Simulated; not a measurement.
# Au2Br6Cs2, PBE0: a self-consistent calculation at fixed positions

Program: an electronic-structure code (development build), plane waves with its own PAW datasets. The cell is strained, with displaced atoms. It was generated, and needn't be a real material.

## Input

Lengths are in Å, energies in eV and positions fractional. Keys for the starting density, mixing and convergence are left out.

```yaml
crystal:
  lattice:
    - [0.002584, 7.733791, -0.003058]
    - [7.733568, 0.002584, -0.001431]
    - [3.869119, 3.870416, -5.635491]
  atoms:
    - { symbol: Au, position: [0.003767, 0.005318, 0.990264] }
    - { symbol: Au, position: [0.509226, 0.502826, 0.996426] }
    - { symbol: Br, position: [0.210076, 0.23356, 0.007326] }
    - { symbol: Br, position: [0.228844, 0.77977, 0.989705] }
    - { symbol: Br, position: [0.756186, 0.752987, 0.024622] }
    - { symbol: Br, position: [0.783221, 0.233046, 0.989937] }
    - { symbol: Br, position: [0.718937, 0.70158, 0.576495] }
    - { symbol: Br, position: [0.287271, 0.295832, 0.405996] }
    - { symbol: Cs, position: [0.749034, 0.230233, 0.500996] }
    - { symbol: Cs, position: [0.231124, 0.739296, 0.496967] }
kpoints:
  mp_grid: { grid: [2, 2, 2], shift: [0, 0, 0] }
magnetization:
  spin_polarized: false
scf:
  occupations: { method: fermi_dirac }
hamiltonian:
  pseudopotentials: { kind: paw }
  xc: pbe0
basis:
  ecutwfc: 420
```

## Result

The hybrid ran on the mesh above. Its free energy and density were then corrected to a 3×3×3 mesh, by adding the change that a PBE run showed between the two meshes.

- Free energy: -54366.9522 eV per cell, -5436.6952 eV per atom (its zero depends on the PAW datasets)
- Valence electrons: 98
- k-points at the start of the run: 8
- Spin: not polarised

Electrons near each atom are the smooth valence density's integral over a sphere (radii in Å: Au 1.40, Br 1.40, Cs 1.40). The spheres may overlap, only waves up to 11 Å⁻¹ are summed, and the values aren't ionic charges.

| Atom | Electrons |
|---|---|
| Au 1 | 17.87 |
| Au 2 | 17.98 |
| Br 3 | 6.10 |
| Br 4 | 6.11 |
| Br 5 | 6.08 |
| Br 6 | 6.12 |
| Br 7 | 6.21 |
| Br 8 | 6.25 |
| Cs 9 | 6.68 |
| Cs 10 | 6.68 |

Long-wave Fourier components of the smooth valence density, as its integral over the cell times exp(-iG·r), in electrons:

| h k l | d, Å | Re | Im |
|---|---|---|---|
| 1 0 1 | 6.378 | -0.40 | 1.08 |
| 0 1 1 | 6.377 | -0.02 | 0.14 |
| 0 1 0 | 6.375 | -0.69 | -0.27 |
| 1 0 0 | 6.374 | 1.87 | 0.78 |
| 0 0 1 | 5.633 | 32.3 | 0.36 |
| 1 1 1 | 5.470 | 31.3 | -3.00 |
| 1 -1 0 | 5.467 | 31.2 | 0.27 |
| 1 1 2 | 3.926 | 30.3 | 2.16 |
| 1 -1 1 | 3.924 | 30.5 | -0.52 |
| 1 1 0 | 3.923 | 29.8 | -2.21 |
| 1 -1 -1 | 3.922 | 29.8 | 0.50 |
| 2 0 1 | 3.867 | 29.3 | -0.60 |
| 0 2 1 | 3.867 | 28.8 | 2.34 |
| 1 0 2 | 3.379 | 8.65 | 1.90 |

This state isn't known to be the ground state.
